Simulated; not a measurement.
# Er2Ni2Si4, r2SCAN: a self-consistent calculation at fixed positions

Program: an electronic-structure code (development build), plane waves with its own PAW datasets. The cell is a slab in vacuum. It was generated, and needn't be a real material.

## Input

Lengths are in Å, energies in eV and positions fractional. Keys for the starting density, mixing and convergence are left out.

```yaml
crystal:
  lattice:
    - [8.697678, 0.0, 0.0]
    - [0.679512, -3.908886, 0.0]
    - [0.0, 0.0, 19.56370763]
  atoms:
    - { symbol: Er, position: [0.788947, 0.081722, 0.54743715], spin: 3.0 }
    - { symbol: Er, position: [0.214327, 0.847277, 0.45063146], spin: 3.0 }
    - { symbol: Ni, position: [0.328754, 0.291778, 0.5402186], spin: 2.0 }
    - { symbol: Ni, position: [0.646512, 0.637049, 0.45289923], spin: 2.0 }
    - { symbol: Si, position: [0.07558, 0.499395, 0.56552203] }
    - { symbol: Si, position: [0.924136, 0.568007, 0.44465615] }
    - { symbol: Si, position: [0.473302, 0.753947, 0.54513611] }
    - { symbol: Si, position: [0.493745, 0.146194, 0.43447797] }
kpoints:
  mp_grid: { grid: [2, 5, 1], shift: [0.5, 0.5, 0.0] }
magnetization:
  spin_polarized: true
scf:
  occupations: { method: fermi_dirac }
hamiltonian:
  pseudopotentials: { kind: paw }
  xc: r2scan
efield:
  axis: 3
  dipole_correction: true
  amplitude: -0.029
basis:
  ecutwfc: 500
```

## Result

- Free energy: -38444.7162 eV per cell, -4805.5895 eV per atom (its zero depends on the PAW datasets)
- Energy extrapolated to zero smearing: -38444.5659 eV per cell
- Valence electrons: 96
- k-points at the start of the run: 5
- Spin: collinear
- Total spin moment of the cell: about 6.4 μB

Electrons near each atom are the smooth valence density's integral over a sphere (radii in Å: Er 1.40, Ni 1.38, Si 1.40). The spheres may overlap, only waves up to 11 Å⁻¹ are summed, and the values aren't ionic charges. The spin moments are the program's own, from other spheres that don't overlap.

| Atom | Electrons | Spin moment, μB |
|---|---|---|
| Er 1 | 19.71 | 2.84 |
| Er 2 | 19.79 | 2.89 |
| Ni 3 | 17.86 | 0.13 |
| Ni 4 | 17.77 | 0.15 |
| Si 5 | 3.11 | 0.01 |
| Si 6 | 3.11 | 0.01 |
| Si 7 | 3.34 | 0.01 |
| Si 8 | 3.24 | 0.01 |

Long-wave Fourier components of the smooth valence density, as the integral over the cell of the density times exp(-iG·r), in electrons:

| h k l | d, Å | Re | Im |
|---|---|---|---|
| 0 0 1 | 19.564 | -90.3 | -1.23 |
| 0 0 2 | 9.782 | 74.6 | 2.08 |
| 1 0 0 | 8.569 | -9.87 | -2.30 |
| 1 0 1 | 7.849 | 6.99 | 3.90 |
| 1 0 -1 | 7.849 | 12.1 | 0.57 |
| 0 0 3 | 6.521 | -52.6 | -2.30 |
| 1 0 2 | 6.446 | -3.93 | -4.88 |
| 1 0 -2 | 6.446 | -13.3 | 0.77 |
| 1 0 3 | 5.189 | 1.09 | 5.10 |
| 1 0 -3 | 5.189 | 13.2 | -1.37 |
| 0 0 4 | 4.891 | 28.7 | 1.83 |
| 2 0 0 | 4.285 | -36.6 | -0.37 |
| 1 0 4 | 4.248 | 1.18 | -4.69 |
| 1 0 -4 | 4.248 | -11.5 | 1.21 |

This state isn't known to be the ground state. An open f shell has many self-consistent states, and a run often ends in a higher one.
